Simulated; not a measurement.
# Pb2Ga2S4, PBEsol: a self-consistent calculation at fixed positions

Program: an electronic-structure code (development build), plane waves with its own PAW datasets. The cell is a known structure type with other elements put in, at an estimated volume. It was generated, and needn't be a real material.

## Input

Lengths are in Å, energies in eV and positions fractional. Keys for the starting density, mixing and convergence are left out.

```yaml
crystal:
  lattice:
    - [0.0, 6.052977, 0.0]
    - [6.052977, 0.0, 0.0]
    - [3.026489, 3.026489, -5.496783]
  atoms:
    - { symbol: Pb, position: [0.0, 0.0, 0.0] }
    - { symbol: Pb, position: [0.75, 0.25, 0.5] }
    - { symbol: Ga, position: [0.5, 0.5, 0.0] }
    - { symbol: Ga, position: [0.25, 0.75, 0.5] }
    - { symbol: S, position: [0.375, 0.4133, 0.75] }
    - { symbol: S, position: [0.5867, 0.125, 0.25] }
    - { symbol: S, position: [0.875, 0.8367, 0.75] }
    - { symbol: S, position: [0.1633, 0.625, 0.25] }
kpoints:
  mp_grid: { grid: [4, 4, 4], shift: [0.0, 0.0, 0.5] }
magnetization:
  spin_polarized: false
scf:
  occupations: { method: methfessel_paxton, width: 0.0829 }
  lower_state_search: "off"
hamiltonian:
  pseudopotentials: { kind: paw }
  xc: pbesol
basis:
  ecutwfc: 420
```

## Result

- Free energy: -34537.3068 eV per cell, -4317.1634 eV per atom (its zero depends on the PAW datasets)
- Energy extrapolated to zero smearing: -34537.3049 eV per cell
- Valence electrons: 78
- k-points at the start of the run: 11
- Spin: not polarised

Electrons near each atom are the smooth valence density's integral over a sphere (radii in Å: Pb 1.40, Ga 1.40, S 1.32). The spheres may overlap, only waves up to 11 Å⁻¹ are summed, and the values aren't ionic charges.

| Atom | Electrons |
|---|---|
| Pb 1 | 12.04 |
| Pb 2 | 12.04 |
| Ga 3 | 12.02 |
| Ga 4 | 12.02 |
| S 5 | 5.35 |
| S 6 | 5.35 |
| S 7 | 5.35 |
| S 8 | 5.35 |

Long-wave Fourier components of the smooth valence density, as its integral over the cell times exp(-iG·r), in electrons:

| h k l | d, Å | Re | Im |
|---|---|---|---|
| 0 1 1 | 5.302 | -1.75 | -1.75 |
| 1 0 1 | 5.302 | -1.75 | 1.75 |
| 0 1 0 | 5.302 | -1.75 | 1.75 |
| 1 0 0 | 5.302 | -1.75 | -1.75 |
| 1 1 2 | 3.377 | 35.8 | -12.3 |
| 1 -1 1 | 3.377 | 35.8 | 12.3 |
| 1 -1 -1 | 3.377 | 35.8 | -12.3 |
| 1 1 0 | 3.377 | 35.8 | 12.3 |
| 0 1 2 | 3.135 | -0.43 | 0.43 |
| 0 1 -1 | 3.135 | -0.43 | -0.43 |
| 1 0 2 | 3.135 | -0.43 | -0.43 |
| 1 0 -1 | 3.135 | -0.43 | 0.43 |
| 0 2 1 | 3.026 | 23.3 | 0.00 |
| 2 0 1 | 3.026 | 23.3 | 0.00 |

This state isn't known to be the ground state.
